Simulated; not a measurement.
# Ir4Rb4Mn2, a composed functional: a self-consistent calculation at fixed positions

Program: an electronic-structure code (development build), plane waves with its own PAW datasets. The cell is a known structure type with other elements put in, at an estimated volume. It was generated, and needn't be a real material.

## Input

Lengths are in Å, energies in eV and positions fractional. Keys for the starting density, mixing and convergence are left out.

```yaml
crystal:
  lattice:
    - [0.0, 0.0, 6.499309]
    - [7.12267, 0.0, 0.0]
    - [3.561335, 6.768255, -3.249654]
  atoms:
    - { symbol: Ir, position: [0.8948, 0.2984, 0.7896] }
    - { symbol: Ir, position: [0.1052, 0.7016, 0.2104] }
    - { symbol: Ir, position: [0.6052, 0.088, 0.2104] }
    - { symbol: Ir, position: [0.3948, 0.912, 0.7896] }
    - { symbol: Rb, position: [0.1451, 0.1845, 0.2902] }
    - { symbol: Rb, position: [0.8549, 0.8155, 0.7098] }
    - { symbol: Rb, position: [0.3549, 0.4747, 0.7098] }
    - { symbol: Rb, position: [0.6451, 0.5253, 0.2902] }
    - { symbol: Mn, position: [0.25, 0.0, 0.0] }
    - { symbol: Mn, position: [0.75, 0.0, 0.0] }
kpoints:
  mp_grid: { grid: [2, 2, 2], shift: [0, 0, 0] }
magnetization:
  spin_polarized: false
scf:
  occupations: { method: fermi_dirac }
hamiltonian:
  pseudopotentials: { kind: paw }
  xc: { preset: r2scan0, exx: 0.111 }
basis:
  ecutwfc: 500
```

## Result

The hybrid ran on the mesh above. Its free energy and density were then corrected to a 3×3×3 mesh, by adding the change that an r2SCAN run showed between the two meshes.

- Free energy: -68690.0985 eV per cell, -6869.0098 eV per atom (its zero depends on the PAW datasets)
- Valence electrons: 134
- k-points at the start of the run: 5
- Spin: not polarised

Electrons near each atom are the smooth valence density's integral over a sphere (radii in Å: Ir 1.40, Rb 1.40, Mn 1.40). The spheres may overlap, only waves up to 11 Å⁻¹ are summed, and the values aren't ionic charges.

| Atom | Electrons |
|---|---|
| Ir 1 | 15.80 |
| Ir 2 | 15.80 |
| Ir 3 | 15.80 |
| Ir 4 | 15.80 |
| Rb 5 | 7.49 |
| Rb 6 | 7.49 |
| Rb 7 | 7.49 |
| Rb 8 | 7.49 |
| Mn 9 | 14.28 |
| Mn 10 | 14.28 |

Long-wave Fourier components of the smooth valence density, as its integral over the cell times exp(-iG·r), in electrons:

| h k l | d, Å | Re | Im |
|---|---|---|---|
| 0 0 1 | 6.768 | 35.5 | 0.00 |
| 0 1 0 | 6.303 | 35.4 | 0.00 |
| 0 1 1 | 6.303 | 35.4 | 0.00 |
| 1 1 1 | 3.916 | 26.2 | 0.00 |
| 1 1 -1 | 3.916 | -26.2 | 0.00 |
| 1 -1 -2 | 3.916 | 26.2 | 0.00 |
| 1 -1 0 | 3.916 | -26.2 | 0.00 |
| 0 1 2 | 3.812 | 25.6 | 0.00 |
| 0 1 -1 | 3.812 | 25.6 | 0.00 |
| 0 2 1 | 3.561 | -23.0 | 0.00 |
| 0 0 2 | 3.384 | -33.6 | 0.00 |
| 2 0 -1 | 3.250 | 40.1 | 0.00 |
| 0 2 0 | 3.152 | 15.4 | 0.00 |
| 0 2 2 | 3.152 | 15.4 | 0.00 |

This state isn't known to be the ground state.
